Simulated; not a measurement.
# C8Sc6Rh2, a composed functional: a self-consistent calculation at fixed positions

Program: an electronic-structure code (development build), plane waves with its own PAW datasets. The cell is strained, with displaced atoms. It was generated, and needn't be a real material.

## Input

Lengths are in Å, energies in eV and positions fractional. Keys for the starting density, mixing and convergence are left out.

```yaml
crystal:
  lattice:
    - [5.58709, -0.023225, -0.058175]
    - [2.818956, -6.148561, 0.040997]
    - [1.60341, 0.055115, -5.393522]
  atoms:
    - { symbol: C, position: [0.280728, 0.273064, 0.925514] }
    - { symbol: C, position: [0.430469, 0.284523, 0.090174] }
    - { symbol: C, position: [0.702219, 0.747321, 0.086305] }
    - { symbol: C, position: [0.553269, 0.73338, 0.92172] }
    - { symbol: Sc, position: [0.2888, 0.391334, 0.485436] }
    - { symbol: Sc, position: [0.670722, 0.611938, 0.48431] }
    - { symbol: Sc, position: [0.755536, 0.995992, 0.752272] }
    - { symbol: Sc, position: [0.231439, 0.001265, 0.240852] }
    - { symbol: C, position: [0.058896, 0.729985, 0.43774] }
    - { symbol: C, position: [0.195896, 0.73069, 0.58333] }
    - { symbol: C, position: [0.925358, 0.262983, 0.598263] }
    - { symbol: C, position: [0.814941, 0.260323, 0.420537] }
    - { symbol: Rh, position: [0.277838, 0.000711, 0.724477] }
    - { symbol: Rh, position: [0.749837, 0.988963, 0.290246] }
    - { symbol: Sc, position: [0.185953, 0.61197, 0.986396] }
    - { symbol: Sc, position: [0.809612, 0.356138, 0.984291] }
kpoints:
  mp_grid: { grid: [4, 3, 4], shift: [0.5, 0.0, 0.0] }
magnetization:
  spin_polarized: false
scf:
  occupations: { method: fermi_dirac }
  lower_state_search: "off"
hamiltonian:
  pseudopotentials: { kind: paw }
  xc: { exchange: { rpw86: 0.64, slater: 0.36 }, correlation: pbe }
basis:
  ecutwfc: 420
```

## Result

- Free energy: -27473.4462 eV per cell, -1717.0904 eV per atom (its zero depends on the PAW datasets)
- Energy extrapolated to zero smearing: -27473.3624 eV per cell
- Valence electrons: 132
- k-points at the start of the run: 24
- Spin: not polarised

Electrons near each atom are the smooth valence density's integral over a sphere (radii in Å: C 1.06, Sc 1.40, Rh 1.40). The spheres may overlap, only waves up to 11 Å⁻¹ are summed, and the values aren't ionic charges.

| Atom | Electrons |
|---|---|
| C 1 | 4.08 |
| C 2 | 4.12 |
| C 3 | 4.08 |
| C 4 | 4.03 |
| Sc 5 | 10.02 |
| Sc 6 | 9.95 |
| Sc 7 | 9.98 |
| Sc 8 | 9.95 |
| C 9 | 4.45 |
| C 10 | 4.46 |
| C 11 | 4.37 |
| C 12 | 4.32 |
| Rh 13 | 16.48 |
| Rh 14 | 16.51 |
| Sc 15 | 9.99 |
| Sc 16 | 9.96 |

Long-wave Fourier components of the smooth valence density, as its integral over the cell times exp(-iG·r), in electrons:

| h k l | d, Å | Re | Im |
|---|---|---|---|
| 0 1 0 | 6.136 | 18.4 | 0.01 |
| 0 0 1 | 5.375 | -5.31 | 0.55 |
| 1 1 0 | 4.922 | -0.77 | 0.57 |
| 1 0 0 | 4.869 | -0.10 | -0.60 |
| 1 0 1 | 4.244 | 12.4 | -2.30 |
| 1 1 1 | 4.225 | 12.8 | -1.12 |
| 0 1 -1 | 4.090 | -4.55 | -2.01 |
| 0 1 1 | 3.998 | -3.05 | -1.24 |
| 1 2 0 | 3.270 | -4.74 | -2.42 |
| 1 1 -1 | 3.232 | -11.5 | -0.17 |
| 1 -1 0 | 3.224 | -0.56 | 4.02 |
| 1 0 -1 | 3.194 | -11.3 | -0.13 |
| 0 2 0 | 3.068 | 17.9 | 2.21 |
| 1 -1 1 | 3.041 | -5.23 | -6.94 |

This state isn't known to be the ground state.
